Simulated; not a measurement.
# SmBi, r2SCAN +U: a self-consistent calculation at fixed positions

Program: an electronic-structure code (development build), plane waves with its own PAW datasets. The cell is a slab in vacuum. It was generated, and needn't be a real material.

## Input

Lengths are in Å, energies in eV and positions fractional. Keys for the starting density, mixing and convergence are left out.

```yaml
crystal:
  lattice:
    - [4.593968, 0.0, 0.0]
    - [-2.316379, -3.958367, 0.0]
    - [0.0, 0.0, 19.24554321]
  atoms:
    - { symbol: Sm, position: [0.055293, 0.917621, 0.4416607], spin: 5.0 }
    - { symbol: Bi, position: [0.792849, 0.280063, 0.55833931], spin: 0.0 }
kpoints:
  mp_grid: { grid: [5, 5, 1], shift: [0.0, 0.5, 0.0] }
magnetization:
  spin_polarized: true
scf:
  occupations: { method: cold, width: 0.0318 }
hamiltonian:
  pseudopotentials: { kind: paw }
  xc: r2scan
  hubbard:
    projectors: all-electron-ortho-atomic
    sites: [{ species: Sm, l: f, u_eff: 5.33 }]
efield:
  axis: 3
  dipole_correction: true
basis:
  ecutwfc: 500
```

## Result

- Free energy: -20668.2603 eV per cell, -10334.1301 eV per atom (its zero depends on the PAW datasets)
- Energy extrapolated to zero smearing: -20668.2603 eV per cell
- Valence electrons: 31
- k-points at the start of the run: 13
- Spin: collinear
- Total spin moment of the cell: about 6.7 μB

Electrons near each atom are the smooth valence density's integral over a sphere (radii in Å: Sm 1.40, Bi 1.40). The spheres may overlap, only waves up to 11 Å⁻¹ are summed, and the values aren't ionic charges. The spin moments are the program's own, from other spheres that don't overlap.

| Atom | Electrons | Spin moment, μB |
|---|---|---|
| Sm 1 | 13.75 | 6.05 |
| Bi 2 | 12.74 | 0.22 |

Eigenvalues of the Hubbard occupation matrices (spin up; spin down):

- Sm 1 4f: 0.00 0.99 0.99 0.99 1.00 1.00 1.00; 0.00 0.00 0.00 0.00 0.00 0.00 0.00

Long-wave Fourier components of the smooth valence density, as its integral over the cell times exp(-iG·r), in electrons:

| h k l | d, Å | Re | Im |
|---|---|---|---|
| 0 0 1 | 19.245 | -28.4 | -0.26 |
| 0 0 2 | 9.623 | 21.4 | 0.45 |
| 0 0 3 | 6.415 | -12.1 | -0.62 |
| 0 0 4 | 4.811 | 2.70 | 0.83 |
| 1 -1 0 | 3.982 | -3.10 | -7.49 |
| 1 0 0 | 3.965 | 12.9 | 6.10 |
| 0 1 0 | 3.958 | 7.54 | -4.64 |
| 1 -1 1 | 3.899 | -0.39 | 0.92 |
| 1 -1 -1 | 3.899 | 6.06 | 12.9 |
| 1 0 1 | 3.883 | -16.6 | -8.29 |
| 1 0 -1 | 3.883 | -7.24 | -2.91 |
| 0 1 1 | 3.877 | -1.62 | 0.25 |
| 0 1 -1 | 3.877 | -12.3 | 8.26 |
| 0 0 5 | 3.849 | 5.16 | -0.96 |

This state isn't known to be the ground state. An open f shell has many self-consistent states, and a run often ends in a higher one.
